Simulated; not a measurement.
# ZrB6, a composed functional: a self-consistent calculation at fixed positions

Program: an electronic-structure code (development build), plane waves with its own PAW datasets. The cell is a known structure type with other elements put in, at an estimated volume. It was generated, and needn't be a real material.

## Input

Lengths are in Å, energies in eV and positions fractional. Keys for the starting density, mixing and convergence are left out.

```yaml
crystal:
  lattice:
    - [3.90828, 0.0, 0.0]
    - [0.0, 3.90828, 0.0]
    - [0.0, 0.0, 3.90828]
  atoms:
    - { symbol: Zr, position: [0.0, 0.0, 0.0] }
    - { symbol: B, position: [0.207, 0.5, 0.5] }
    - { symbol: B, position: [0.5, 0.207, 0.5] }
    - { symbol: B, position: [0.793, 0.5, 0.5] }
    - { symbol: B, position: [0.5, 0.793, 0.5] }
    - { symbol: B, position: [0.5, 0.5, 0.207] }
    - { symbol: B, position: [0.5, 0.5, 0.793] }
kpoints:
  mp_grid: { grid: [5, 5, 5], shift: [0.5, 0.5, 0.5] }
magnetization:
  spin_polarized: false
scf:
  occupations: { method: fermi_dirac, width: 0.0643 }
  lower_state_search: "off"
hamiltonian:
  pseudopotentials: { kind: paw }
  xc:
    exchange: { pbe: { weight: 1.0, kappa: 1.031, mu: 0.1579 } }
    correlation: lda
basis:
  ecutwfc: 420
```

## Result

- Free energy: -5135.8732 eV per cell, -733.6962 eV per atom (its zero depends on the PAW datasets)
- Energy extrapolated to zero smearing: -5135.8673 eV per cell
- Valence electrons: 30
- k-points at the start of the run: 10
- Spin: not polarised

Electrons near each atom are the smooth valence density's integral over a sphere (radii in Å: Zr 1.40, B 1.15). The spheres may overlap, only waves up to 11 Å⁻¹ are summed, and the values aren't ionic charges.

| Atom | Electrons |
|---|---|
| Zr 1 | 9.82 |
| B 2 | 4.17 |
| B 3 | 4.17 |
| B 4 | 4.17 |
| B 5 | 4.17 |
| B 6 | 4.17 |
| B 7 | 4.17 |

Long-wave Fourier components of the smooth valence density, as its integral over the cell times exp(-iG·r), in electrons:

| h k l | d, Å | Re | Im |
|---|---|---|---|
| 0 0 1 | 3.908 | 0.68 | 0.00 |
| 0 1 0 | 3.908 | 0.68 | 0.00 |
| 1 0 0 | 3.908 | 0.68 | 0.00 |
| 0 1 1 | 2.764 | 6.51 | 0.00 |
| 0 1 -1 | 2.764 | 6.51 | 0.00 |
| 1 0 1 | 2.764 | 6.51 | 0.00 |
| 1 0 -1 | 2.764 | 6.51 | 0.00 |
| 1 1 0 | 2.764 | 6.51 | 0.00 |
| 1 -1 0 | 2.764 | 6.51 | 0.00 |
| 1 1 1 | 2.256 | 5.35 | 0.00 |
| 1 1 -1 | 2.256 | 5.35 | 0.00 |
| 1 -1 1 | 2.256 | 5.35 | 0.00 |
| 1 -1 -1 | 2.256 | 5.35 | 0.00 |
| 0 0 2 | 1.954 | 4.46 | 0.00 |

This state isn't known to be the ground state.
